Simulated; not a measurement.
# Cu2Cr4O8, a composed functional: a self-consistent calculation at fixed positions

Program: an electronic-structure code (development build), plane waves with its own PAW datasets. The cell matches entry 1543899 of the Crystallography Open Database, at 0.985 times its volume per atom.

## Input

Lengths are in Å, energies in eV and positions fractional. Keys for the starting density, mixing and convergence are left out.

```yaml
crystal:
  lattice:
    - [-2.99888746, 2.99888746, 3.87019492]
    - [2.99888746, -2.99888746, 3.87019492]
    - [2.99888746, 2.99888746, -3.87019492]
  atoms:
    - { symbol: Cu, position: [0.625, 0.375, 0.25] }
    - { symbol: Cu, position: [0.375, 0.625, 0.75] }
    - { symbol: Cr, position: [0.0, 0.0, 0.0] }
    - { symbol: Cr, position: [0.0, 0.5, 0.0] }
    - { symbol: Cr, position: [0.5, 0.0, 0.5] }
    - { symbol: Cr, position: [0.0, 0.0, 0.5] }
    - { symbol: O, position: [0.78867, 0.25374, 0.53493] }
    - { symbol: O, position: [0.25374, 0.21881, 0.46507] }
    - { symbol: O, position: [0.21881, 0.25374, 0.96507] }
    - { symbol: O, position: [0.25374, 0.78867, 0.03493] }
    - { symbol: O, position: [0.21133, 0.74626, 0.46507] }
    - { symbol: O, position: [0.74626, 0.21133, 0.96507] }
    - { symbol: O, position: [0.78119, 0.74626, 0.03493] }
    - { symbol: O, position: [0.74626, 0.78119, 0.53493] }
kpoints:
  mp_grid: { grid: [4, 4, 4], shift: [0.5, 0.5, 0.5] }
magnetization:
  spin_polarized: false
scf:
  occupations: { method: fermi_dirac, width: 0.0135 }
  lower_state_search: "off"
hamiltonian:
  pseudopotentials: { kind: paw }
  xc: { exchange: { rpbe: 0.78, pbe: 0.22 }, correlation: lyp }
basis:
  ecutwfc: 420
```

## Result

- Free energy: -31342.7331 eV per cell, -2238.7667 eV per atom (its zero depends on the PAW datasets)
- Energy extrapolated to zero smearing: -31342.7251 eV per cell
- Valence electrons: 142
- k-points at the start of the run: 11
- Spin: not polarised

Electrons near each atom are the smooth valence density's integral over a sphere (radii in Å: Cu 1.40, Cr 1.40, O 0.95). The spheres may overlap, only waves up to 11 Å⁻¹ are summed, and the values aren't ionic charges.

| Atom | Electrons |
|---|---|
| Cu 1 | 19.05 |
| Cu 2 | 19.05 |
| Cr 3 | 14.25 |
| Cr 4 | 14.25 |
| Cr 5 | 14.25 |
| Cr 6 | 14.25 |
| O 7 | 5.76 |
| O 8 | 5.76 |
| O 9 | 5.76 |
| O 10 | 5.76 |
| O 11 | 5.76 |
| O 12 | 5.76 |
| O 13 | 5.76 |
| O 14 | 5.76 |

Long-wave Fourier components of the smooth valence density, as its integral over the cell times exp(-iG·r), in electrons:

| h k l | d, Å | Re | Im |
|---|---|---|---|
| 0 1 0 | 4.741 | 3.48 | 0.00 |
| 0 1 -1 | 4.741 | -3.48 | 0.00 |
| 1 0 0 | 4.741 | 3.48 | 0.00 |
| 1 0 -1 | 4.741 | 3.48 | 0.00 |
| 1 -1 1 | 2.999 | -30.7 | 0.00 |
| 1 -1 -1 | 2.999 | 30.7 | 0.00 |
| 0 2 -1 | 2.859 | -28.0 | 0.00 |
| 1 1 0 | 2.859 | 28.0 | 0.00 |
| 1 1 -2 | 2.859 | -28.0 | 0.00 |
| 2 0 -1 | 2.859 | 28.0 | 0.00 |
| 1 -2 0 | 2.534 | 31.7 | 0.00 |
| 0 1 1 | 2.534 | -31.7 | 0.00 |
| 0 1 -2 | 2.534 | 31.7 | 0.00 |
| 1 0 1 | 2.534 | 31.7 | 0.00 |

This state isn't known to be the ground state.
